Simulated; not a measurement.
# Nd2Ge3Mg6, PBE: a self-consistent calculation at fixed positions

Program: an electronic-structure code (development build), plane waves with its own PAW datasets. The cell is a known structure type with other elements put in, then strained and with its atoms displaced. It was generated, and needn't be a real material.

## Input

Lengths are in Å, energies in eV and positions fractional. Keys for the starting density, mixing and convergence are left out.

```yaml
crystal:
  lattice:
    - [7.796185, -0.028863, 0.221322]
    - [-3.923089, 6.619778, -0.180272]
    - [0.118504, -0.043039, 4.221712]
  atoms:
    - { symbol: Nd, position: [0.324448, 0.665086, 0.987146] }
    - { symbol: Nd, position: [0.674672, 0.339497, 0.997758] }
    - { symbol: Ge, position: [0.383381, 6.0e-06, 0.507615] }
    - { symbol: Ge, position: [0.609842, 0.612703, 0.501248] }
    - { symbol: Ge, position: [0.004808, 0.389989, 0.503936] }
    - { symbol: Mg, position: [0.709769, 0.994636, 0.512623] }
    - { symbol: Mg, position: [0.287711, 0.291512, 0.482625] }
    - { symbol: Mg, position: [0.997414, 0.703383, 0.506729] }
    - { symbol: Mg, position: [0.183643, 0.99034, 0.002294] }
    - { symbol: Mg, position: [0.817953, 0.805134, 0.989383] }
    - { symbol: Mg, position: [0.998486, 0.191318, 0.019459] }
kpoints:
  mp_grid: { grid: [3, 3, 4], shift: [0.5, 0.0, 0.5] }
magnetization:
  spin_polarized: false
scf:
  occupations: { method: fermi_dirac }
  lower_state_search: "off"
hamiltonian:
  pseudopotentials: { kind: paw }
  xc: pbe
basis:
  ecutwfc: 420
```

## Result

- Free energy: -39088.6598 eV per cell, -3553.5145 eV per atom (its zero depends on the PAW datasets)
- Energy extrapolated to zero smearing: -39088.0151 eV per cell
- Valence electrons: 130
- k-points at the start of the run: 18
- Spin: not polarised

Electrons near each atom are the smooth valence density's integral over a sphere (radii in Å: Nd 1.40, Ge 1.40, Mg 1.40). The spheres may overlap, only waves up to 11 Å⁻¹ are summed, and the values aren't ionic charges.

| Atom | Electrons |
|---|---|
| Nd 1 | 11.55 |
| Nd 2 | 11.54 |
| Ge 3 | 13.16 |
| Ge 4 | 13.18 |
| Ge 5 | 13.22 |
| Mg 6 | 9.17 |
| Mg 7 | 9.18 |
| Mg 8 | 9.23 |
| Mg 9 | 9.36 |
| Mg 10 | 9.37 |
| Mg 11 | 9.35 |

Long-wave Fourier components of the smooth valence density, as its integral over the cell times exp(-iG·r), in electrons:

| h k l | d, Å | Re | Im |
|---|---|---|---|
| 1 -1 0 | 6.727 | 1.46 | -0.49 |
| 1 0 0 | 6.689 | 4.06 | -0.67 |
| 0 1 0 | 6.604 | 0.62 | 1.20 |
| 0 0 1 | 4.216 | -15.9 | 1.34 |
| 2 -1 0 | 3.893 | -8.34 | 15.7 |
| 1 -2 0 | 3.844 | -9.54 | -15.4 |
| 1 1 0 | 3.822 | -8.73 | -15.2 |
| 1 -1 1 | 3.671 | 6.37 | -3.09 |
| 1 0 1 | 3.629 | 7.13 | -0.36 |
| 0 1 -1 | 3.587 | 9.88 | 0.00 |
| 0 1 1 | 3.521 | 4.23 | 0.60 |
| 1 0 -1 | 3.507 | 9.53 | 1.48 |
| 1 -1 -1 | 3.481 | 5.91 | 0.58 |
| 2 -2 0 | 3.364 | -3.46 | 0.12 |

This state isn't known to be the ground state.
